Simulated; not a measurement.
# C3H8, HSE06: a self-consistent calculation at fixed positions

Program: an electronic-structure code (development build), plane waves with its own PAW datasets. The system is an isolated atom, molecule or cluster in a periodic box.

## Input

Lengths are in Å, energies in eV and positions fractional. Keys for the starting density, mixing and convergence are left out.

```yaml
crystal:
  lattice:
    - [14.282482, 0.0, 0.0]
    - [0.0, 12.947716, 0.0]
    - [0.0, 0.0, 13.624289]
  atoms:
    - { symbol: C, position: [0.446451774, 0.520904304, 0.553624494] }
    - { symbol: C, position: [0.487173149, 0.492605874, 0.45536692] }
    - { symbol: C, position: [0.5933477, 0.497293798, 0.461774251] }
    - { symbol: H, position: [0.483375202, 0.585728538, 0.582542953] }
    - { symbol: H, position: [0.37555583, 0.541385281, 0.545658914] }
    - { symbol: H, position: [0.454126609, 0.457848864, 0.60630099] }
    - { symbol: H, position: [0.467105947, 0.414271462, 0.438820033] }
    - { symbol: H, position: [0.462716387, 0.543968846, 0.402420098] }
    - { symbol: H, position: [0.617763086, 0.446923421, 0.516507744] }
    - { symbol: H, position: [0.615939388, 0.574488984, 0.476865764] }
    - { symbol: H, position: [0.62444417, 0.474390394, 0.39369901] }
kpoints:
  mp_grid: { grid: [1, 1, 1], shift: [0, 0, 0] }
magnetization:
  spin_polarized: false
scf:
  occupations: { method: gaussian, width: 0.0533 }
hamiltonian:
  pseudopotentials: { kind: paw }
  xc: hse06
basis:
  ecutwfc: 420
```

## Result

- Free energy: -882.3269 eV per cell, -80.2115 eV per atom (its zero depends on the PAW datasets)
- Valence electrons: 20
- k-points at the start of the run: 1
- Spin: not polarised

Electrons near each atom are the smooth valence density's integral over a sphere (radii in Å: C 1.06, H 0.66). The spheres may overlap, only waves up to 11 Å⁻¹ are summed, and the values aren't ionic charges.

| Atom | Electrons |
|---|---|
| C 1 | 4.75 |
| C 2 | 4.78 |
| C 3 | 4.75 |
| H 4 | 0.92 |
| H 5 | 0.93 |
| H 6 | 0.88 |
| H 7 | 0.91 |
| H 8 | 0.95 |
| H 9 | 0.94 |
| H 10 | 0.91 |
| H 11 | 0.91 |

Long-wave Fourier components of the smooth valence density, as its integral over the cell times exp(-iG·r), in electrons:

| h k l | d, Å | Re | Im |
|---|---|---|---|
| 1 0 0 | 14.283 | -17.5 | 1.06 |
| 0 0 1 | 13.624 | -18.2 | -0.92 |
| 0 1 0 | 12.948 | -18.9 | 0.49 |
| 1 0 1 | 9.858 | 17.4 | -0.35 |
| 1 0 -1 | 9.858 | 14.4 | -1.78 |
| 1 1 0 | 9.593 | 16.9 | -1.44 |
| 1 -1 0 | 9.593 | 16.2 | -0.60 |
| 0 1 1 | 9.386 | 16.8 | 0.46 |
| 0 1 -1 | 9.386 | 17.6 | -1.37 |
| 1 1 1 | 7.843 | -16.4 | 0.76 |
| 1 1 -1 | 7.843 | -14.3 | 2.03 |
| 1 -1 1 | 7.843 | -16.6 | -0.17 |
| 1 -1 -1 | 7.843 | -12.9 | 1.43 |
| 2 0 0 | 7.141 | 11.4 | -0.84 |

This state isn't known to be the ground state.
